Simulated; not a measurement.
# Tl4O6C2, PBE: a self-consistent calculation at fixed positions

Program: an electronic-structure code (development build), plane waves with its own PAW datasets. The cell is strained, with displaced atoms. It was generated, and needn't be a real material.

## Input

Lengths are in Å, energies in eV and positions fractional. Keys for the starting density, mixing and convergence are left out.

```yaml
crystal:
  lattice:
    - [-0.063815, 5.087911, 0.097316]
    - [5.902706, -2.618427, -0.043052]
    - [-2.174059, 2.45581, -5.844174]
  atoms:
    - { symbol: Tl, position: [0.070149, 0.829333, 0.693421] }
    - { symbol: Tl, position: [0.934557, 0.174678, 0.31163] }
    - { symbol: Tl, position: [0.370961, 0.470974, 0.734627] }
    - { symbol: Tl, position: [0.63852, 0.525947, 0.257882] }
    - { symbol: O, position: [0.382394, 0.202786, 0.00063] }
    - { symbol: O, position: [0.18084, 0.801021, 0.00451] }
    - { symbol: O, position: [0.624197, 0.800432, 0.993268] }
    - { symbol: O, position: [0.821783, 0.198002, 0.00052] }
    - { symbol: O, position: [0.654171, 0.998024, 0.681415] }
    - { symbol: O, position: [0.333752, 0.004031, 0.321965] }
    - { symbol: C, position: [0.623469, 0.136215, 0.895544] }
    - { symbol: C, position: [0.380371, 0.864733, 0.109122] }
kpoints:
  mp_grid: { grid: [4, 3, 3], shift: [0.0, 0.0, 0.5] }
magnetization:
  spin_polarized: false
scf:
  occupations: { method: fermi_dirac }
  lower_state_search: "off"
hamiltonian:
  pseudopotentials: { kind: paw }
  xc: pbe
basis:
  ecutwfc: 420
```

## Result

- Free energy: -49677.9329 eV per cell, -4139.8277 eV per atom (its zero depends on the PAW datasets)
- Energy extrapolated to zero smearing: -49677.9329 eV per cell
- Valence electrons: 96
- k-points at the start of the run: 19
- Spin: not polarised

Electrons near each atom are the smooth valence density's integral over a sphere (radii in Å: Tl 1.40, O 0.95, C 1.06). The spheres may overlap, only waves up to 11 Å⁻¹ are summed, and the values aren't ionic charges.

| Atom | Electrons |
|---|---|
| Tl 1 | 11.22 |
| Tl 2 | 11.22 |
| Tl 3 | 11.28 |
| Tl 4 | 11.30 |
| O 5 | 5.93 |
| O 6 | 6.01 |
| O 7 | 5.92 |
| O 8 | 6.01 |
| O 9 | 5.89 |
| O 10 | 5.88 |
| C 11 | 5.91 |
| C 12 | 5.87 |

Long-wave Fourier components of the smooth valence density, as the integral over the cell of the density times exp(-iG·r), in electrons:

| h k l | d, Å | Re | Im |
|---|---|---|---|
| 0 0 1 | 5.888 | 13.1 | 0.10 |
| 0 1 0 | 5.513 | 11.4 | -0.41 |
| 0 1 -1 | 4.963 | 13.7 | 0.01 |
| 1 -1 1 | 4.526 | -8.89 | 0.03 |
| 1 0 0 | 4.524 | -8.30 | 0.08 |
| 1 -1 0 | 4.196 | 1.68 | -0.73 |
| 1 0 1 | 4.015 | 0.97 | -0.23 |
| 0 1 1 | 3.473 | -5.68 | 0.57 |
| 1 0 -1 | 3.272 | -15.1 | 1.28 |
| 1 -1 2 | 3.186 | -15.3 | 0.90 |
| 1 -2 1 | 3.140 | 15.2 | -0.05 |
| 0 1 -2 | 3.071 | -1.84 | -0.98 |
| 1 1 0 | 3.061 | 14.8 | -0.40 |
| 0 0 2 | 2.944 | -10.3 | -0.17 |

This state isn't known to be the ground state.
